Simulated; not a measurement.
# BaMnO3, HSE06: a self-consistent calculation at fixed positions

Program: an electronic-structure code (development build), plane waves with its own PAW datasets. The cell is a known structure type with other elements put in, at an estimated volume. It was generated, and needn't be a real material.

## Input

Lengths are in Å, energies in eV and positions fractional. Keys for the starting density, mixing and convergence are left out.

```yaml
crystal:
  lattice:
    - [4.018331, 0.0, 0.0]
    - [0.010377, 4.018321, 0.0]
    - [0.010377, 0.010357, 4.018301]
  atoms:
    - { symbol: Ba, position: [0.0, 0.0, 0.0] }
    - { symbol: Mn, position: [0.486, 0.486, 0.486], spin: 4.5 }
    - { symbol: O, position: [0.5084, 0.5084, 0.0185] }
    - { symbol: O, position: [0.0185, 0.5084, 0.5084] }
    - { symbol: O, position: [0.5084, 0.0185, 0.5084] }
kpoints:
  mp_grid: { grid: [3, 3, 3], shift: [0, 0, 0] }
magnetization:
  spin_polarized: true
scf:
  occupations: { method: fermi_dirac, width: 0.0231 }
hamiltonian:
  pseudopotentials: { kind: paw }
  xc: hse06
basis:
  ecutwfc: 420
```

## Result

The hybrid ran on the mesh above. Its free energy and density were then corrected to a 5×5×5 mesh, by adding the change that a PBE run showed between the two meshes.

- Free energy: -11556.9587 eV per cell, -2311.3917 eV per atom (its zero depends on the PAW datasets)
- Valence electrons: 43
- k-points at the start of the run: 6
- Spin: collinear
- Total spin moment of the cell: about 3.0 μB

Electrons near each atom are the smooth valence density's integral over a sphere (radii in Å: Ba 1.40, Mn 1.40, O 0.95). The spheres may overlap, only waves up to 11 Å⁻¹ are summed, and the values aren't ionic charges. The spin moments are the program's own, from other spheres that don't overlap.

| Atom | Electrons | Spin moment, μB |
|---|---|---|
| Ba 1 | 7.41 | 0.00 |
| Mn 2 | 14.98 | 2.79 |
| O 3 | 5.68 | -0.06 |
| O 4 | 5.68 | -0.06 |
| O 5 | 5.68 | -0.06 |

Long-wave Fourier components of the smooth valence density, as the integral over the cell of the density times exp(-iG·r), in electrons:

| h k l | d, Å | Re | Im |
|---|---|---|---|
| 0 0 1 | 4.018 | -11.5 | -1.11 |
| 0 1 0 | 4.018 | -11.5 | -1.11 |
| 1 0 0 | 4.018 | -11.5 | -1.11 |
| 0 1 1 | 2.845 | 8.46 | 2.79 |
| 1 1 0 | 2.845 | 8.46 | 2.79 |
| 1 0 1 | 2.845 | 8.46 | 2.79 |
| 0 1 -1 | 2.838 | 8.48 | 0.00 |
| 1 0 -1 | 2.838 | 8.48 | 0.00 |
| 1 -1 0 | 2.838 | 8.48 | 0.00 |
| 1 1 1 | 2.326 | 4.25 | -4.72 |
| 1 1 -1 | 2.318 | 4.21 | -1.58 |
| 1 -1 -1 | 2.318 | 4.21 | 1.58 |
| 1 -1 1 | 2.318 | 4.21 | -1.58 |
| 0 0 2 | 2.009 | 17.3 | -0.05 |

This state isn't known to be the ground state. The atoms' spin moments are those before the correction to the finer mesh.
